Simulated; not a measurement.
# Rh2Ti2O6, r2SCAN: a self-consistent calculation at fixed positions

Program: an electronic-structure code (development build), plane waves with its own PAW datasets. The cell is a known structure type with other elements put in, then strained and with its atoms displaced. It was generated, and needn't be a real material.

## Input

Lengths are in Å, energies in eV and positions fractional. Keys for the starting density, mixing and convergence are left out.

```yaml
crystal:
  lattice:
    - [2.544171, 4.454155, -0.003529]
    - [-2.547381, 4.456008, 0.002301]
    - [-0.004256, -2.970702, 4.64934]
  atoms:
    - { symbol: Rh, position: [0.347928, 0.348276, 0.043185] }
    - { symbol: Rh, position: [0.640205, 0.655675, 0.951168] }
    - { symbol: Ti, position: [0.143332, 0.139051, 0.424789] }
    - { symbol: Ti, position: [0.855483, 0.856779, 0.569613] }
    - { symbol: O, position: [0.550529, 0.957334, 0.747017] }
    - { symbol: O, position: [0.223553, 0.566048, 0.73691] }
    - { symbol: O, position: [0.947469, 0.223895, 0.734878] }
    - { symbol: O, position: [0.433916, 0.045646, 0.253999] }
    - { symbol: O, position: [0.7806, 0.444802, 0.268166] }
    - { symbol: O, position: [0.061102, 0.758597, 0.257704] }
kpoints:
  mp_grid: { grid: [4, 4, 4], shift: [0.0, 0.0, 0.0] }
magnetization:
  spin_polarized: false
scf:
  occupations: { method: fermi_dirac }
  lower_state_search: "off"
hamiltonian:
  pseudopotentials: { kind: paw }
  xc: r2scan
basis:
  ecutwfc: 500
```

## Result

- Free energy: -21255.4990 eV per cell, -2125.5499 eV per atom (its zero depends on the PAW datasets)
- Energy extrapolated to zero smearing: -21255.4043 eV per cell
- Valence electrons: 94
- k-points at the start of the run: 36
- Spin: not polarised

Electrons near each atom are the smooth valence density's integral over a sphere (radii in Å: Rh 1.40, Ti 1.40, O 0.95). The spheres may overlap, only waves up to 11 Å⁻¹ are summed, and the values aren't ionic charges.

| Atom | Electrons |
|---|---|
| Rh 1 | 16.43 |
| Rh 2 | 16.40 |
| Ti 3 | 11.91 |
| Ti 4 | 11.89 |
| O 5 | 5.78 |
| O 6 | 5.78 |
| O 7 | 5.77 |
| O 8 | 5.78 |
| O 9 | 5.78 |
| O 10 | 5.77 |

Long-wave Fourier components of the smooth valence density, as its integral over the cell times exp(-iG·r), in electrons:

| h k l | d, Å | Re | Im |
|---|---|---|---|
| 0 0 1 | 4.649 | 7.46 | 0.17 |
| 1 1 -1 | 4.244 | -2.32 | -0.42 |
| 0 1 0 | 4.218 | -2.26 | 0.63 |
| 1 0 0 | 4.210 | -3.06 | -1.32 |
| 1 1 0 | 3.754 | -14.7 | -0.62 |
| 1 0 -1 | 3.736 | -15.6 | -0.10 |
| 0 1 -1 | 3.731 | -14.3 | -0.18 |
| 1 1 -2 | 2.746 | -25.0 | 0.89 |
| 0 1 1 | 2.740 | -24.1 | 0.34 |
| 1 0 1 | 2.735 | -26.1 | -1.47 |
| 1 2 -1 | 2.566 | 19.7 | 0.19 |
| 2 1 -1 | 2.565 | 20.5 | 0.68 |
| 1 -1 0 | 2.546 | 18.3 | 0.47 |
| 1 1 1 | 2.364 | -4.68 | 0.69 |

This state isn't known to be the ground state.
